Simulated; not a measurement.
# Cu2Ge8Zr4, a composed functional: a self-consistent calculation at fixed positions

Program: an electronic-structure code (development build), plane waves with its own PAW datasets. The cell is a known structure type with other elements put in, then strained and with its atoms displaced. It was generated, and needn't be a real material.

## Input

Lengths are in Å, energies in eV and positions fractional. Keys for the starting density, mixing and convergence are left out.

```yaml
crystal:
  lattice:
    - [3.633592, 0.069159, 0.032855]
    - [1.513697, -16.172338, 0.828166]
    - [-0.032776, 0.184773, -3.773322]
  atoms:
    - { symbol: Cu, position: [0.725278, 0.514517, 0.68574] }
    - { symbol: Cu, position: [0.222487, 0.485136, 0.26865] }
    - { symbol: Ge, position: [0.386883, 0.065225, 0.751652] }
    - { symbol: Ge, position: [0.546766, 0.965649, 0.284208] }
    - { symbol: Ge, position: [0.173148, 0.594847, 0.718273] }
    - { symbol: Ge, position: [0.805036, 0.41071, 0.212234] }
    - { symbol: Ge, position: [0.782926, 0.220239, 0.819939] }
    - { symbol: Ge, position: [0.153175, 0.753614, 0.295421] }
    - { symbol: Ge, position: [0.598518, 0.780442, 0.773119] }
    - { symbol: Ge, position: [0.352448, 0.240663, 0.302568] }
    - { symbol: Zr, position: [0.316155, 0.372545, 0.775423] }
    - { symbol: Zr, position: [0.722791, 0.648874, 0.295834] }
    - { symbol: Zr, position: [0.997774, 0.888491, 0.666893] }
    - { symbol: Zr, position: [0.972985, 0.118627, 0.323994] }
kpoints:
  mp_grid: { grid: [5, 2, 5], shift: [0.0, 0.5, 0.0] }
magnetization:
  spin_polarized: false
scf:
  occupations: { method: fermi_dirac }
  lower_state_search: "off"
hamiltonian:
  pseudopotentials: { kind: paw }
  xc: { exchange: r2scan, correlation: pbesol }
basis:
  ecutwfc: 500
```

## Result

- Free energy: -64544.1735 eV per cell, -4610.2981 eV per atom (its zero depends on the PAW datasets)
- Energy extrapolated to zero smearing: -64544.0902 eV per cell
- Valence electrons: 198
- k-points at the start of the run: 25
- Spin: not polarised

Electrons near each atom are the smooth valence density's integral over a sphere (radii in Å: Cu 1.40, Ge 1.40, Zr 1.40). The spheres may overlap, only waves up to 11 Å⁻¹ are summed, and the values aren't ionic charges.

| Atom | Electrons |
|---|---|
| Cu 1 | 19.28 |
| Cu 2 | 19.53 |
| Ge 3 | 13.41 |
| Ge 4 | 13.27 |
| Ge 5 | 13.67 |
| Ge 6 | 13.96 |
| Ge 7 | 13.41 |
| Ge 8 | 13.61 |
| Ge 9 | 13.43 |
| Ge 10 | 13.42 |
| Zr 11 | 10.33 |
| Zr 12 | 10.46 |
| Zr 13 | 10.29 |
| Zr 14 | 10.55 |

Long-wave Fourier components of the smooth valence density, as its integral over the cell times exp(-iG·r), in electrons:

| h k l | d, Å | Re | Im |
|---|---|---|---|
| 0 1 0 | 16.139 | -25.7 | -1.53 |
| 0 2 0 | 8.069 | 15.8 | -4.89 |
| 0 3 0 | 5.380 | -26.4 | -7.13 |
| 0 4 0 | 4.035 | 30.2 | 5.35 |
| 0 0 1 | 3.759 | -18.5 | -1.06 |
| 0 1 -1 | 3.744 | 7.71 | -11.8 |
| 1 0 0 | 3.624 | -5.98 | -2.06 |
| 1 1 0 | 3.593 | -13.7 | 3.79 |
| 0 1 1 | 3.583 | -4.53 | -5.52 |
| 0 2 -1 | 3.545 | -18.5 | 6.07 |
| 1 -1 0 | 3.482 | -12.1 | -4.37 |
| 1 2 0 | 3.400 | -6.11 | -4.48 |
| 0 2 1 | 3.285 | 1.57 | 5.48 |
| 0 3 -1 | 3.236 | 20.2 | 4.17 |

This state isn't known to be the ground state.
